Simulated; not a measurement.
# Si2Y2Pd2, r2SCAN: a self-consistent calculation at fixed positions

Program: an electronic-structure code (development build), plane waves with its own PAW datasets. The cell is a slab in vacuum. It was generated, and needn't be a real material.

## Input

Lengths are in Å, energies in eV and positions fractional. Keys for the starting density, mixing and convergence are left out.

```yaml
crystal:
  lattice:
    - [4.110461, 0.0, 0.0]
    - [-0.017244, 7.309621, 0.0]
    - [0.0, 0.0, 19.42939636]
  atoms:
    - { symbol: Si, position: [0.258821, 0.771661, 0.43748143] }
    - { symbol: Si, position: [0.242502, 0.272085, 0.56251858] }
    - { symbol: "Y", position: [0.760067, 0.993992, 0.50113826] }
    - { symbol: "Y", position: [0.761702, 0.497575, 0.50009606] }
    - { symbol: Pd, position: [0.226542, 0.227395, 0.43753186] }
    - { symbol: Pd, position: [0.247331, 0.727901, 0.55783633] }
kpoints:
  mp_grid: { grid: [5, 3, 1], shift: [0.5, 0.5, 0.0] }
magnetization:
  spin_polarized: false
scf:
  occupations: { method: fermi_dirac }
  lower_state_search: "off"
hamiltonian:
  pseudopotentials: { kind: paw }
  xc: r2scan
efield:
  axis: 3
  dipole_correction: true
basis:
  ecutwfc: 500
```

## Result

- Free energy: -22968.1928 eV per cell, -3828.0321 eV per atom (its zero depends on the PAW datasets)
- Energy extrapolated to zero smearing: -22968.0902 eV per cell
- Valence electrons: 66
- k-points at the start of the run: 8
- Spin: not polarised

Electrons near each atom are the smooth valence density's integral over a sphere (radii in Å: Si 1.40, Y 1.40, Pd 1.40). The spheres may overlap, only waves up to 11 Å⁻¹ are summed, and the values aren't ionic charges.

| Atom | Electrons |
|---|---|
| Si 1 | 3.18 |
| Si 2 | 3.12 |
| Y 3 | 8.82 |
| Y 4 | 8.83 |
| Pd 5 | 17.26 |
| Pd 6 | 17.34 |

Long-wave Fourier components of the smooth valence density, as its integral over the cell times exp(-iG·r), in electrons:

| h k l | d, Å | Re | Im |
|---|---|---|---|
| 0 0 1 | 19.429 | -61.7 | -0.40 |
| 0 0 2 | 9.715 | 50.1 | 0.58 |
| 0 1 0 | 7.310 | 0.04 | 0.21 |
| 0 1 1 | 6.841 | -9.49 | -2.36 |
| 0 1 -1 | 6.841 | 9.47 | 1.60 |
| 0 0 3 | 6.476 | -34.2 | -0.40 |
| 0 1 2 | 5.841 | 17.3 | 4.34 |
| 0 1 -2 | 5.841 | -17.4 | -2.71 |
| 0 0 4 | 4.857 | 17.8 | -0.13 |
| 0 1 3 | 4.848 | -22.2 | -5.69 |
| 0 1 -3 | 4.848 | 22.5 | 3.00 |
| 1 0 0 | 4.110 | 3.30 | -18.3 |
| 0 1 4 | 4.046 | 23.5 | 6.12 |
| 0 1 -4 | 4.046 | -24.0 | -2.58 |

This state isn't known to be the ground state.
